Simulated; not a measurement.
# La2PdF4, PBE: a self-consistent calculation at fixed positions

Program: an electronic-structure code (development build), plane waves with its own PAW datasets. The cell is a known structure type with other elements put in, at an estimated volume. It was generated, and needn't be a real material.

## Input

Lengths are in Å, energies in eV and positions fractional. Keys for the starting density, mixing and convergence are left out.

```yaml
crystal:
  lattice:
    - [0.0, 4.28973, 0.0]
    - [4.28973, 0.0, 0.0]
    - [2.144865, 2.144865, -6.675265]
  atoms:
    - { symbol: La, position: [0.351, 0.351, 0.298] }
    - { symbol: La, position: [0.649, 0.649, 0.702] }
    - { symbol: Pd, position: [0.0, 0.0, 0.0] }
    - { symbol: F, position: [0.5, 0.0, 0.0] }
    - { symbol: F, position: [0.0, 0.5, 0.0] }
    - { symbol: F, position: [0.75, 0.25, 0.5] }
    - { symbol: F, position: [0.25, 0.75, 0.5] }
kpoints:
  mp_grid: { grid: [5, 5, 3], shift: [0.5, 0.5, 0.0] }
magnetization:
  spin_polarized: false
scf:
  occupations: { method: gaussian, width: 0.031 }
  lower_state_search: "off"
hamiltonian:
  pseudopotentials: { kind: paw }
  xc: pbe
basis:
  ecutwfc: 420
```

## Result

- Free energy: -22711.8094 eV per cell, -3244.5442 eV per atom (its zero depends on the PAW datasets)
- Energy extrapolated to zero smearing: -22711.8068 eV per cell
- Valence electrons: 68
- k-points at the start of the run: 24
- Spin: not polarised

Electrons near each atom are the smooth valence density's integral over a sphere (radii in Å: La 1.40, Pd 1.40, F 0.96). The spheres may overlap, only waves up to 11 Å⁻¹ are summed, and the values aren't ionic charges.

| Atom | Electrons |
|---|---|
| La 1 | 8.13 |
| La 2 | 8.13 |
| Pd 3 | 17.34 |
| F 4 | 6.69 |
| F 5 | 6.69 |
| F 6 | 6.72 |
| F 7 | 6.72 |

Long-wave Fourier components of the smooth valence density, as its integral over the cell times exp(-iG·r), in electrons:

| h k l | d, Å | Re | Im |
|---|---|---|---|
| 0 0 1 | 6.675 | 11.3 | 0.00 |
| 0 1 0 | 4.084 | 7.14 | 0.00 |
| 1 0 0 | 4.084 | 7.14 | 0.00 |
| 0 1 1 | 4.084 | 7.14 | 0.00 |
| 1 0 1 | 4.084 | 7.14 | 0.00 |
| 0 0 2 | 3.338 | 27.5 | 0.00 |
| 0 1 -1 | 3.088 | 19.8 | 0.00 |
| 1 0 -1 | 3.088 | 19.8 | 0.00 |
| 0 1 2 | 3.088 | 19.8 | 0.00 |
| 1 0 2 | 3.088 | 19.8 | 0.00 |
| 1 1 1 | 3.033 | -1.73 | 0.00 |
| 1 -1 0 | 3.033 | -1.73 | 0.00 |
| 1 1 0 | 2.762 | 8.87 | 0.00 |
| 1 1 2 | 2.762 | 8.87 | 0.00 |

This state isn't known to be the ground state.
